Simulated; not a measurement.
# Mg2Pt2, PBE: a self-consistent calculation at fixed positions

Program: an electronic-structure code (development build), plane waves with its own PAW datasets. The cell is a known structure type with other elements put in, then strained and with its atoms displaced. It was generated, and needn't be a real material.

## Input

Lengths are in Å, energies in eV and positions fractional. Keys for the starting density, mixing and convergence are left out.

```yaml
crystal:
  lattice:
    - [4.29047, -0.019163, -0.015328]
    - [-0.019163, 4.196975, 0.019899]
    - [-0.014699, 0.019082, 4.108652]
  atoms:
    - { symbol: Mg, position: [0.95314, 0.492938, 0.494119] }
    - { symbol: Mg, position: [0.512207, 0.009139, 0.562489] }
    - { symbol: Pt, position: [0.960713, 0.947352, 0.066374] }
    - { symbol: Pt, position: [0.552884, 0.483265, 0.983924] }
kpoints:
  mp_grid: { grid: [4, 4, 5], shift: [0.5, 0.5, 0.0] }
magnetization:
  spin_polarized: false
scf:
  occupations: { method: cold, width: 0.1254 }
  lower_state_search: "off"
hamiltonian:
  pseudopotentials: { kind: paw }
  xc: pbe
basis:
  ecutwfc: 420
```

## Result

- Free energy: -28895.7558 eV per cell, -7223.9389 eV per atom (its zero depends on the PAW datasets)
- Energy extrapolated to zero smearing: -28895.7589 eV per cell
- Valence electrons: 56
- k-points at the start of the run: 40
- Spin: not polarised

Electrons near each atom are the smooth valence density's integral over a sphere (radii in Å: Mg 1.40, Pt 1.40). The spheres may overlap, only waves up to 11 Å⁻¹ are summed, and the values aren't ionic charges.

| Atom | Electrons |
|---|---|
| Mg 1 | 9.12 |
| Mg 2 | 9.04 |
| Pt 3 | 16.91 |
| Pt 4 | 16.95 |

Long-wave Fourier components of the smooth valence density, as its integral over the cell times exp(-iG·r), in electrons:

| h k l | d, Å | Re | Im |
|---|---|---|---|
| 1 0 0 | 4.290 | 0.02 | 11.0 |
| 0 1 0 | 4.197 | -0.69 | 2.21 |
| 0 0 1 | 4.108 | 10.6 | -1.38 |
| 1 -1 0 | 3.014 | 6.74 | -7.21 |
| 1 1 0 | 2.987 | 5.89 | 2.08 |
| 1 0 -1 | 2.978 | -1.41 | 11.6 |
| 1 0 1 | 2.957 | -0.27 | -4.95 |
| 0 1 1 | 2.950 | 0.89 | 0.46 |
| 0 1 -1 | 2.922 | -2.47 | 4.94 |
| 1 -1 -1 | 2.444 | 27.7 | 2.11 |
| 1 1 1 | 2.418 | 28.3 | -0.57 |
| 1 -1 1 | 2.417 | 27.4 | -7.61 |
| 1 1 -1 | 2.414 | 24.8 | 7.87 |
| 2 0 0 | 2.145 | 22.8 | 1.40 |

This state isn't known to be the ground state.
